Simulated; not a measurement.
# Rb4Ag2S8Ta2, a composed functional: a self-consistent calculation at fixed positions

Program: an electronic-structure code (development build), plane waves with its own PAW datasets. The cell is a slab in vacuum. It was generated, and needn't be a real material.

## Input

Lengths are in Å, energies in eV and positions fractional. Keys for the starting density, mixing and convergence are left out.

```yaml
crystal:
  lattice:
    - [7.708174, 0.0, 0.0]
    - [-2.509431, 5.562269, 0.0]
    - [0.0, 0.0, 26.14190879]
  atoms:
    - { symbol: Rb, position: [0.806932, 0.762009, 0.55943975] }
    - { symbol: Rb, position: [0.831761, 0.274255, 0.67485159] }
    - { symbol: Rb, position: [0.292768, 0.746882, 0.45794581] }
    - { symbol: Rb, position: [0.275282, 0.269306, 0.32514841] }
    - { symbol: Ag, position: [0.783954, 0.25789, 0.4029269] }
    - { symbol: Ag, position: [0.305966, 0.262306, 0.6233699] }
    - { symbol: S, position: [0.081689, 0.470563, 0.56640093] }
    - { symbol: S, position: [0.497626, 0.050127, 0.56718827] }
    - { symbol: S, position: [0.531372, 0.655833, 0.66308437] }
    - { symbol: S, position: [0.109468, 0.873206, 0.67251723] }
    - { symbol: S, position: [0.029689, 0.121054, 0.44762486] }
    - { symbol: S, position: [0.60379, 0.421679, 0.44853079] }
    - { symbol: S, position: [0.554717, 0.858493, 0.33839311] }
    - { symbol: S, position: [0.969278, 0.646236, 0.35238323] }
    - { symbol: Ta, position: [0.76525, 0.784815, 0.39749849] }
    - { symbol: Ta, position: [0.338823, 0.78557, 0.62378719] }
kpoints:
  mp_grid: { grid: [3, 3, 1], shift: [0.0, 0.0, 0.0] }
magnetization:
  spin_polarized: false
scf:
  occupations: { method: fermi_dirac, width: 0.0254 }
  lower_state_search: "off"
hamiltonian:
  pseudopotentials: { kind: paw }
  xc: { exchange: r2scan, correlation: pbesol }
efield:
  axis: 3
  dipole_correction: true
basis:
  ecutwfc: 500
```

## Result

- Free energy: -55561.8226 eV per cell, -3472.6139 eV per atom (its zero depends on the PAW datasets)
- Energy extrapolated to zero smearing: -55561.8226 eV per cell
- Valence electrons: 148
- k-points at the start of the run: 5
- Spin: not polarised

Electrons near each atom are the smooth valence density's integral over a sphere (radii in Å: Rb 1.40, Ag 1.40, S 1.32, Ta 1.40). The spheres may overlap, only waves up to 11 Å⁻¹ are summed, and the values aren't ionic charges.

| Atom | Electrons |
|---|---|
| Rb 1 | 7.47 |
| Rb 2 | 7.46 |
| Rb 3 | 7.46 |
| Rb 4 | 7.45 |
| Ag 5 | 18.12 |
| Ag 6 | 17.99 |
| S 7 | 5.23 |
| S 8 | 5.52 |
| S 9 | 5.53 |
| S 10 | 5.35 |
| S 11 | 5.23 |
| S 12 | 5.40 |
| S 13 | 5.29 |
| S 14 | 5.35 |
| Ta 15 | 10.98 |
| Ta 16 | 11.40 |

Long-wave Fourier components of the smooth valence density, as the integral over the cell of the density times exp(-iG·r), in electrons:

| h k l | d, Å | Re | Im |
|---|---|---|---|
| 0 0 1 | 26.142 | -108 | 6.18 |
| 0 0 2 | 13.071 | 20.9 | -3.83 |
| 0 0 3 | 8.714 | 48.0 | -6.63 |
| 1 0 0 | 7.026 | -4.44 | 1.19 |
| 1 0 1 | 6.785 | 26.8 | -10.3 |
| 1 0 -1 | 6.785 | -21.3 | 2.96 |
| 0 0 4 | 6.535 | -61.6 | 16.7 |
| 1 0 2 | 6.189 | -38.2 | 20.1 |
| 1 0 -2 | 6.189 | 40.9 | -4.27 |
| 1 -1 0 | 5.631 | -1.62 | 3.59 |
| 0 1 0 | 5.562 | 0.76 | -5.75 |
| 1 -1 1 | 5.505 | 5.35 | -1.19 |
| 1 -1 -1 | 5.505 | 0.23 | -3.90 |
| 1 0 3 | 5.470 | 32.6 | -20.7 |

This state isn't known to be the ground state.
